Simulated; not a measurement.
# Nb12Se24Ga3, r2SCAN: a self-consistent calculation at fixed positions

Program: an electronic-structure code (development build), plane waves with its own PAW datasets. The cell is a slab in vacuum. It was generated, and needn't be a real material.

## Input

Lengths are in Å, energies in eV and positions fractional. Keys for the starting density, mixing and convergence are left out.

```yaml
crystal:
  lattice:
    - [7.452844, 0.0, 0.0]
    - [3.654824, 6.50968, 0.0]
    - [0.0, 0.0, 30.630066]
  atoms:
    - { symbol: Nb, position: [0.451206, 0.420622, 0.025712] }
    - { symbol: Nb, position: [0.763909, 0.786371, 0.226613] }
    - { symbol: Nb, position: [0.123586, 0.11428, 0.421636] }
    - { symbol: Nb, position: [0.571457, 0.591575, 0.105528] }
    - { symbol: Nb, position: [0.9132, 0.920862, 0.30694] }
    - { symbol: Nb, position: [0.239734, 0.268376, 0.505776] }
    - { symbol: Nb, position: [0.434352, 0.854453, 0.025338] }
    - { symbol: Nb, position: [0.770502, 0.203162, 0.224425] }
    - { symbol: Nb, position: [0.102359, 0.530899, 0.424338] }
    - { symbol: Nb, position: [0.850946, 0.446619, 0.026543] }
    - { symbol: Nb, position: [0.171776, 0.7778, 0.22434] }
    - { symbol: Nb, position: [0.506865, 0.121644, 0.419629] }
    - { symbol: Se, position: [0.751463, 0.761821, 0.074378] }
    - { symbol: Se, position: [0.078147, 0.122427, 0.272906] }
    - { symbol: Se, position: [0.418499, 0.440311, 0.47082] }
    - { symbol: Se, position: [0.903344, 0.919251, 0.165485] }
    - { symbol: Se, position: [0.259492, 0.249861, 0.362246] }
    - { symbol: Se, position: [0.591219, 0.58717, 0.562244] }
    - { symbol: Se, position: [0.758074, 0.222626, 0.073771] }
    - { symbol: Se, position: [0.08911, 0.563844, 0.270022] }
    - { symbol: Se, position: [0.416715, 0.912888, 0.467001] }
    - { symbol: Se, position: [0.22618, 0.75095, 0.071299] }
    - { symbol: Se, position: [0.55404, 0.084631, 0.272092] }
    - { symbol: Se, position: [0.883743, 0.435563, 0.472646] }
    - { symbol: Se, position: [0.41449, 0.442788, 0.17013] }
    - { symbol: Se, position: [0.744077, 0.773359, 0.37092] }
    - { symbol: Se, position: [0.090101, 0.097968, 0.571423] }
    - { symbol: Se, position: [0.243329, 0.250004, 0.067503] }
    - { symbol: Se, position: [0.575709, 0.588254, 0.265351] }
    - { symbol: Se, position: [0.909106, 0.920547, 0.460872] }
    - { symbol: Se, position: [0.416548, 0.897033, 0.173434] }
    - { symbol: Se, position: [0.749292, 0.220677, 0.37019] }
    - { symbol: Se, position: [0.087651, 0.565581, 0.56485] }
    - { symbol: Se, position: [0.887973, 0.4338, 0.174278] }
    - { symbol: Se, position: [0.2211, 0.764747, 0.372325] }
    - { symbol: Se, position: [0.557617, 0.096402, 0.568783] }
    - { symbol: Ga, position: [0.243051, 0.250277, 0.143969] }
    - { symbol: Ga, position: [0.578571, 0.589211, 0.342989] }
    - { symbol: Ga, position: [0.892178, 0.929502, 0.543099] }
kpoints:
  mp_grid: { grid: [3, 3, 1], shift: [0.0, 0.5, 0.0] }
magnetization:
  spin_polarized: false
scf:
  occupations: { method: gaussian, width: 0.0124 }
  lower_state_search: "off"
hamiltonian:
  pseudopotentials: { kind: paw }
  xc: r2scan
basis:
  ecutwfc: 500
```

## Result

- Free energy: -197630.5657 eV per cell, -5067.4504 eV per atom (its zero depends on the PAW datasets)
- Energy extrapolated to zero smearing: -197630.5629 eV per cell
- Valence electrons: 579
- k-points at the start of the run: 5
- Spin: not polarised

Electrons near each atom are the smooth valence density's integral over a sphere (radii in Å: Nb 1.40, Se 1.40, Ga 1.40). The spheres may overlap, only waves up to 11 Å⁻¹ are summed, and the values aren't ionic charges.

| Atom | Electrons |
|---|---|
| Nb 1 | 11.17 |
| Nb 2 | 11.36 |
| Nb 3 | 11.35 |
| Nb 4 | 11.34 |
| Nb 5 | 11.25 |
| Nb 6 | 11.26 |
| Nb 7 | 11.18 |
| Nb 8 | 11.21 |
| Nb 9 | 11.26 |
| Nb 10 | 11.18 |
| Nb 11 | 11.29 |
| Nb 12 | 11.43 |
| Se 13 | 15.23 |
| Se 14 | 15.12 |
| Se 15 | 15.17 |
| Se 16 | 15.21 |
| Se 17 | 15.29 |
| Se 18 | 14.50 |
| Se 19 | 15.21 |
| Se 20 | 15.29 |
| Se 21 | 15.33 |
| Se 22 | 15.25 |
| Se 23 | 15.23 |
| Se 24 | 15.14 |
| Se 25 | 15.11 |
| Se 26 | 15.13 |
| Se 27 | 14.80 |
| Se 28 | 15.16 |
| Se 29 | 15.15 |
| Se 30 | 15.10 |
| Se 31 | 15.11 |
| Se 32 | 15.11 |
| Se 33 | 14.90 |
| Se 34 | 15.12 |
| Se 35 | 15.12 |
| Se 36 | 14.91 |
| Ga 37 | 12.07 |
| Ga 38 | 12.05 |
| Ga 39 | 12.07 |

Long-wave Fourier components of the smooth valence density, as its integral over the cell times exp(-iG·r), in electrons:

| h k l | d, Å | Re | Im |
|---|---|---|---|
| 0 0 1 | 30.630 | -93.0 | -280 |
| 0 0 2 | 15.315 | 68.5 | -50.4 |
| 0 0 3 | 10.210 | -48.2 | -36.0 |
| 0 0 4 | 7.657 | 21.4 | -59.1 |
| 0 1 0 | 6.510 | 0.21 | -0.82 |
| 1 0 0 | 6.499 | -3.50 | 1.45 |
| 1 1 0 | 6.437 | -6.27 | 2.02 |
| 0 1 1 | 6.367 | -17.4 | 11.3 |
| 0 1 -1 | 6.367 | -40.2 | 15.2 |
| 1 0 1 | 6.357 | -17.4 | 12.2 |
| 1 0 -1 | 6.357 | -37.5 | 9.68 |
| 1 1 1 | 6.300 | 20.6 | -35.3 |
| 1 1 -1 | 6.300 | 15.2 | -21.3 |
| 0 0 5 | 6.126 | 26.2 | -24.5 |

This state isn't known to be the ground state.
